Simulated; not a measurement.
# Rb4S4Hf2, PBE: a self-consistent calculation at fixed positions

Program: an electronic-structure code (development build), plane waves with its own PAW datasets. The cell is a known structure type with other elements put in, at an estimated volume. It was generated, and needn't be a real material.

## Input

Lengths are in Å, energies in eV and positions fractional. Keys for the starting density, mixing and convergence are left out.

```yaml
crystal:
  lattice:
    - [0.0, 0.0, 6.506645]
    - [7.276674, 0.0, 0.0]
    - [3.638337, 6.785261, -3.253323]
  atoms:
    - { symbol: Rb, position: [0.14753, 0.19177, 0.29506] }
    - { symbol: Rb, position: [0.85247, 0.80823, 0.70494] }
    - { symbol: Rb, position: [0.35247, 0.48683, 0.70494] }
    - { symbol: Rb, position: [0.64753, 0.51317, 0.29506] }
    - { symbol: S, position: [0.89752, 0.29268, 0.79504] }
    - { symbol: S, position: [0.10248, 0.70732, 0.20496] }
    - { symbol: S, position: [0.60248, 0.08772, 0.20496] }
    - { symbol: S, position: [0.39752, 0.91228, 0.79504] }
    - { symbol: Hf, position: [0.25, 0.0, 0.0] }
    - { symbol: Hf, position: [0.75, 0.0, 0.0] }
kpoints:
  mp_grid: { grid: [3, 3, 3], shift: [0.0, 0.0, 0.5] }
magnetization:
  spin_polarized: false
scf:
  occupations: { method: fermi_dirac }
  lower_state_search: "off"
hamiltonian:
  pseudopotentials: { kind: paw }
  xc: pbe
basis:
  ecutwfc: 420
```

## Result

- Free energy: -48130.0283 eV per cell, -4813.0028 eV per atom (its zero depends on the PAW datasets)
- Energy extrapolated to zero smearing: -48129.9391 eV per cell
- Valence electrons: 112
- k-points at the start of the run: 8
- Spin: not polarised

Electrons near each atom are the smooth valence density's integral over a sphere (radii in Å: Rb 1.40, S 1.32, Hf 1.40). The spheres may overlap, only waves up to 11 Å⁻¹ are summed, and the values aren't ionic charges.

| Atom | Electrons |
|---|---|
| Rb 1 | 7.47 |
| Rb 2 | 7.47 |
| Rb 3 | 7.47 |
| Rb 4 | 7.47 |
| S 5 | 5.37 |
| S 6 | 5.37 |
| S 7 | 5.37 |
| S 8 | 5.37 |
| Hf 9 | 24.09 |
| Hf 10 | 24.09 |

Long-wave Fourier components of the smooth valence density, as its integral over the cell times exp(-iG·r), in electrons:

| h k l | d, Å | Re | Im |
|---|---|---|---|
| 0 0 1 | 6.785 | 45.0 | 0.00 |
| 0 1 0 | 6.413 | 43.7 | 0.00 |
| 0 1 1 | 6.413 | 43.7 | 0.00 |
| 1 1 1 | 3.946 | -4.12 | 0.00 |
| 1 1 -1 | 3.946 | 4.12 | 0.00 |
| 1 -1 0 | 3.946 | 4.12 | 0.00 |
| 1 -1 -2 | 3.946 | -4.12 | 0.00 |
| 0 1 2 | 3.842 | 48.6 | 0.00 |
| 0 1 -1 | 3.842 | 48.6 | 0.00 |
| 0 2 1 | 3.638 | 19.5 | 0.00 |
| 0 0 2 | 3.393 | 10.3 | 0.00 |
| 2 0 -1 | 3.253 | -5.97 | 0.00 |
| 0 2 0 | 3.207 | 36.0 | 0.00 |
| 0 2 2 | 3.207 | 36.0 | 0.00 |

This state isn't known to be the ground state.
